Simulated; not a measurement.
# Rh3PrB2, revPBE: a self-consistent calculation at fixed positions

Program: an electronic-structure code (development build), plane waves with its own PAW datasets. The cell is a known structure type with other elements put in, then strained and with its atoms displaced. It was generated, and needn't be a real material.

## Input

Lengths are in Å, energies in eV and positions fractional. Keys for the starting density, mixing and convergence are left out.

```yaml
crystal:
  lattice:
    - [2.851751, 4.884731, 0.045637]
    - [-2.660671, 4.774412, -0.025828]
    - [0.040244, 0.00644, 3.186267]
  atoms:
    - { symbol: Rh, position: [0.512411, 0.484299, 0.457133] }
    - { symbol: Rh, position: [0.509608, 0.004865, 0.500287] }
    - { symbol: Rh, position: [0.985192, 0.485938, 0.573106] }
    - { symbol: Pr, position: [0.971058, 0.013538, 0.02225] }
    - { symbol: B, position: [0.319128, 0.31836, 0.044425] }
    - { symbol: B, position: [0.680512, 0.690591, 0.00805] }
kpoints:
  mp_grid: { grid: [4, 4, 6], shift: [0.0, 0.5, 0.5] }
magnetization:
  spin_polarized: false
scf:
  occupations: { method: fermi_dirac }
  lower_state_search: "off"
hamiltonian:
  pseudopotentials: { kind: paw }
  xc: revpbe
basis:
  ecutwfc: 420
```

## Result

- Free energy: -26482.6347 eV per cell, -4413.7724 eV per atom (its zero depends on the PAW datasets)
- Energy extrapolated to zero smearing: -26482.4143 eV per cell
- Valence electrons: 70
- k-points at the start of the run: 48
- Spin: not polarised

Electrons near each atom are the smooth valence density's integral over a sphere (radii in Å: Rh 1.40, Pr 1.40, B 1.15). The spheres may overlap, only waves up to 11 Å⁻¹ are summed, and the values aren't ionic charges.

| Atom | Electrons |
|---|---|
| Rh 1 | 16.38 |
| Rh 2 | 16.66 |
| Rh 3 | 16.57 |
| Pr 4 | 10.51 |
| B 5 | 2.87 |
| B 6 | 2.98 |

Long-wave Fourier components of the smooth valence density, as the integral over the cell of the density times exp(-iG·r), in electrons:

| h k l | d, Å | Re | Im |
|---|---|---|---|
| 1 0 0 | 4.868 | -7.02 | 4.95 |
| 1 1 0 | 4.827 | -7.70 | -0.01 |
| 0 1 0 | 4.704 | -6.63 | -3.76 |
| 0 0 1 | 3.186 | -23.2 | 0.66 |
| 2 1 0 | 2.828 | -2.83 | -2.38 |
| 1 -1 0 | 2.754 | -3.20 | -0.12 |
| 1 2 0 | 2.732 | -3.24 | 2.53 |
| 1 0 1 | 2.696 | 13.7 | 5.20 |
| 1 1 1 | 2.663 | 12.9 | -6.28 |
| 0 1 -1 | 2.663 | 12.0 | 3.85 |
| 1 1 -1 | 2.655 | 10.7 | 8.10 |
| 1 0 -1 | 2.636 | 14.0 | -7.54 |
| 0 1 1 | 2.613 | 11.4 | -0.53 |
| 2 0 0 | 2.434 | 28.2 | 0.63 |

This state isn't known to be the ground state. Spin polarisation was switched off, and a magnetic state may lie much lower.
